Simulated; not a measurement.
# Lu2Co4PtF6Ca, LDA: a self-consistent calculation at fixed positions

Program: an electronic-structure code (development build), plane waves with its own PAW datasets. The cell is a stack of two films. It was generated, and needn't be a real material.

## Input

Lengths are in Å, energies in eV and positions fractional. Keys for the starting density, mixing and convergence are left out.

```yaml
crystal:
  lattice:
    - [5.096816, -0.075547, 0.021351]
    - [2.478456, 4.798944, 0.034293]
    - [0.036918, 0.044103, 8.858023]
  atoms:
    - { symbol: Lu, position: [0.551253, 0.020984, 0.092345] }
    - { symbol: Lu, position: [0.878358, 0.378393, 0.189084] }
    - { symbol: Co, position: [0.875393, 0.8843, 0.330022] }
    - { symbol: Co, position: [0.212339, 0.711475, 0.127843] }
    - { symbol: Co, position: [0.383801, 0.853586, 0.340995] }
    - { symbol: Co, position: [0.372505, 0.384888, 0.330864] }
    - { symbol: Pt, position: [0.722057, 0.496745, 0.549745] }
    - { symbol: F, position: [0.689392, 0.228861, 0.658801] }
    - { symbol: F, position: [0.098224, 0.321437, 0.500656] }
    - { symbol: F, position: [0.222925, 0.124109, 0.892096] }
    - { symbol: F, position: [0.332609, 0.511108, 0.955621] }
    - { symbol: F, position: [0.336548, 0.664587, 0.591692] }
    - { symbol: F, position: [0.823591, 0.592915, 0.729576] }
    - { symbol: Ca, position: [0.037134, 0.86934, 0.809728] }
kpoints:
  mp_grid: { grid: [4, 4, 2], shift: [0.5, 0.5, 0.0] }
magnetization:
  spin_polarized: false
scf:
  occupations: { method: fermi_dirac }
  lower_state_search: "off"
hamiltonian:
  pseudopotentials: { kind: paw }
  xc: lda
basis:
  ecutwfc: 420
```

## Result

- Free energy: -68013.6546 eV per cell, -4858.1182 eV per atom (its zero depends on the PAW datasets)
- Energy extrapolated to zero smearing: -68013.3971 eV per cell
- Valence electrons: 188
- k-points at the start of the run: 16
- Spin: not polarised

Electrons near each atom are the smooth valence density's integral over a sphere (radii in Å: Lu 1.40, Co 1.39, Pt 1.40, F 0.96, Ca 1.40). The spheres may overlap, only waves up to 11 Å⁻¹ are summed, and the values aren't ionic charges.

| Atom | Electrons |
|---|---|
| Lu 1 | 23.07 |
| Lu 2 | 22.89 |
| Co 3 | 16.54 |
| Co 4 | 17.09 |
| Co 5 | 16.60 |
| Co 6 | 16.54 |
| Pt 7 | 18.49 |
| F 8 | 6.81 |
| F 9 | 6.83 |
| F 10 | 6.66 |
| F 11 | 6.71 |
| F 12 | 6.82 |
| F 13 | 6.79 |
| Ca 14 | 8.57 |

Long-wave Fourier components of the smooth valence density, as its integral over the cell times exp(-iG·r), in electrons:

| h k l | d, Å | Re | Im |
|---|---|---|---|
| 0 0 1 | 8.857 | -2.69 | -53.0 |
| 0 1 0 | 4.835 | -10.4 | 7.33 |
| 1 0 0 | 4.563 | -7.15 | -0.61 |
| 1 1 0 | 4.454 | 5.82 | -2.68 |
| 0 0 2 | 4.429 | -16.6 | -16.4 |
| 0 1 1 | 4.262 | 24.4 | -7.88 |
| 0 1 -1 | 4.226 | 19.6 | 6.55 |
| 1 0 1 | 4.061 | -7.47 | -4.97 |
| 1 0 -1 | 4.052 | 5.21 | -20.8 |
| 1 1 1 | 3.999 | -2.69 | 21.2 |
| 1 1 -1 | 3.960 | -16.3 | 8.33 |
| 0 1 2 | 3.282 | -9.15 | 11.7 |
| 0 1 -2 | 3.250 | 4.46 | -20.6 |
| 1 0 2 | 3.183 | 7.79 | -6.75 |

This state isn't known to be the ground state.
